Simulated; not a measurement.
# Pb2Fe2O6, r2SCAN: a self-consistent calculation at fixed positions

Program: an electronic-structure code (development build), plane waves with its own PAW datasets. The cell is a known structure type with other elements put in, at an estimated volume. It was generated, and needn't be a real material.

## Input

Lengths are in Å, energies in eV and positions fractional. Keys for the starting density, mixing and convergence are left out.

```yaml
crystal:
  lattice:
    - [3.81443882, 3.81443882, 0.0]
    - [0.0, 3.81443882, 4.08472954]
    - [3.81443882, 0.0, 4.08472954]
  atoms:
    - { symbol: Pb, position: [0.0, 0.0, 0.0] }
    - { symbol: Pb, position: [0.5, 0.5, 0.5] }
    - { symbol: Fe, position: [0.23, 0.27, 0.27] }
    - { symbol: Fe, position: [0.73, 0.77, 0.77] }
    - { symbol: O, position: [0.441, 0.059, 0.059] }
    - { symbol: O, position: [0.941, 0.559, 0.559] }
    - { symbol: O, position: [0.4395, 0.5605, 0.0605] }
    - { symbol: O, position: [0.9395, 0.0605, 0.5605] }
    - { symbol: O, position: [0.4395, 0.0605, 0.5605] }
    - { symbol: O, position: [0.9395, 0.5605, 0.0605] }
kpoints:
  mp_grid: { grid: [4, 4, 4], shift: [0.0, 0.0, 0.0] }
magnetization:
  spin_polarized: true
scf:
  occupations: { method: fermi_dirac, width: 0.0872 }
hamiltonian:
  pseudopotentials: { kind: paw }
  xc: r2scan
basis:
  ecutwfc: 500
```

## Result

- Free energy: -36222.5032 eV per cell, -3622.2503 eV per atom (its zero depends on the PAW datasets)
- Energy extrapolated to zero smearing: -36222.4801 eV per cell
- Valence electrons: 96
- k-points at the start of the run: 13
- Spin: collinear
- Total spin moment of the cell: about 8.0 μB

Electrons near each atom are the smooth valence density's integral over a sphere (radii in Å: Pb 1.40, Fe 1.40, O 0.95). The spheres may overlap, only waves up to 11 Å⁻¹ are summed, and the values aren't ionic charges. The spin moments are the program's own, from other spheres that don't overlap.

| Atom | Electrons | Spin moment, μB |
|---|---|---|
| Pb 1 | 11.86 | 0.02 |
| Pb 2 | 11.86 | 0.02 |
| Fe 3 | 16.65 | 2.99 |
| Fe 4 | 16.65 | 2.99 |
| O 5 | 5.69 | 0.24 |
| O 6 | 5.69 | 0.24 |
| O 7 | 5.71 | 0.11 |
| O 8 | 5.71 | 0.11 |
| O 9 | 5.71 | 0.11 |
| O 10 | 5.71 | 0.11 |

Long-wave Fourier components of the smooth valence density, as the integral over the cell of the density times exp(-iG·r), in electrons:

| h k l | d, Å | Re | Im |
|---|---|---|---|
| 0 1 1 | 4.085 | -13.1 | 13.5 |
| 1 0 1 | 3.814 | -16.7 | 0.00 |
| 1 1 0 | 3.814 | -16.7 | 0.00 |
| 1 1 2 | 2.788 | 28.3 | 0.42 |
| 1 2 1 | 2.788 | 28.3 | 0.42 |
| 1 -1 0 | 2.788 | 28.3 | -0.42 |
| 1 0 -1 | 2.788 | 28.3 | -0.42 |
| 2 1 1 | 2.697 | 25.9 | 0.00 |
| 0 1 -1 | 2.697 | 25.9 | 0.00 |
| 2 0 0 | 2.251 | 7.93 | 9.99 |
| 2 2 2 | 2.251 | 7.93 | -9.99 |
| 0 0 2 | 2.251 | 7.93 | -9.99 |
| 0 2 0 | 2.251 | 7.93 | -9.99 |
| 0 2 2 | 2.042 | 25.0 | -26.9 |

This state isn't known to be the ground state.
